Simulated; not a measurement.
# Se2Na2Mn2, HSE06: a self-consistent calculation at fixed positions

Program: an electronic-structure code (development build), plane waves with its own PAW datasets. The cell is a known structure type with other elements put in, at an estimated volume. It was generated, and needn't be a real material.

## Input

Lengths are in Å, energies in eV and positions fractional. Keys for the starting density, mixing and convergence are left out.

```yaml
crystal:
  lattice:
    - [4.077592, 0.0, 0.0]
    - [0.0, 4.077592, 0.0]
    - [0.0, 0.0, 6.782726]
  atoms:
    - { symbol: Se, position: [0.25, 0.25, 0.723] }
    - { symbol: Se, position: [0.75, 0.75, 0.277] }
    - { symbol: Na, position: [0.25, 0.25, 0.151] }
    - { symbol: Na, position: [0.75, 0.75, 0.849] }
    - { symbol: Mn, position: [0.75, 0.25, 0.5], spin: 4.5 }
    - { symbol: Mn, position: [0.25, 0.75, 0.5], spin: 4.5 }
kpoints:
  mp_grid: { grid: [3, 3, 2], shift: [0, 0, 0] }
magnetization:
  spin_polarized: true
scf:
  occupations: { method: gaussian, width: 0.0111 }
hamiltonian:
  pseudopotentials: { kind: paw }
  xc: hse06
basis:
  ecutwfc: 420
```

## Result

The hybrid ran on the mesh above. Its free energy and density were then corrected to a 5×5×3 mesh, by adding the change that a PBE run showed between the two meshes.

- Free energy: -21713.8698 eV per cell, -3618.9783 eV per atom (its zero depends on the PAW datasets)
- Valence electrons: 80
- Spin: collinear
- Total spin moment of the cell: about 8.2 μB

Electrons near each atom are the smooth valence density's integral over a sphere (radii in Å: Se 1.40, Na 1.40, Mn 1.40). The spheres may overlap, only waves up to 11 Å⁻¹ are summed, and the values aren't ionic charges. The spin moments are the program's own, from other spheres that don't overlap.

| Atom | Electrons | Spin moment, μB |
|---|---|---|
| Se 1 | 15.27 | 0.06 |
| Se 2 | 15.27 | 0.06 |
| Na 3 | 8.36 | -0.03 |
| Na 4 | 8.36 | -0.03 |
| Mn 5 | 14.34 | 3.89 |
| Mn 6 | 14.34 | 3.89 |

Long-wave Fourier components of the smooth valence density, as its integral over the cell times exp(-iG·r), in electrons:

| h k l | d, Å | Re | Im |
|---|---|---|---|
| 0 0 1 | 6.783 | -23.0 | 0.00 |
| 0 1 1 | 3.495 | 12.1 | 0.00 |
| 0 1 -1 | 3.495 | -12.1 | 0.00 |
| 1 0 1 | 3.495 | 12.0 | 0.00 |
| 1 0 -1 | 3.495 | -12.0 | 0.00 |
| 0 0 2 | 3.391 | -4.50 | 0.00 |
| 1 1 0 | 2.883 | -14.2 | 0.00 |
| 1 -1 0 | 2.883 | 14.2 | 0.00 |
| 1 1 1 | 2.654 | -23.2 | 0.00 |
| 1 1 -1 | 2.654 | -23.2 | 0.00 |
| 1 -1 1 | 2.654 | 23.2 | 0.00 |
| 1 -1 -1 | 2.654 | 23.2 | 0.00 |
| 0 1 2 | 2.607 | -18.3 | 0.00 |
| 0 1 -2 | 2.607 | 18.3 | 0.00 |

This state isn't known to be the ground state.
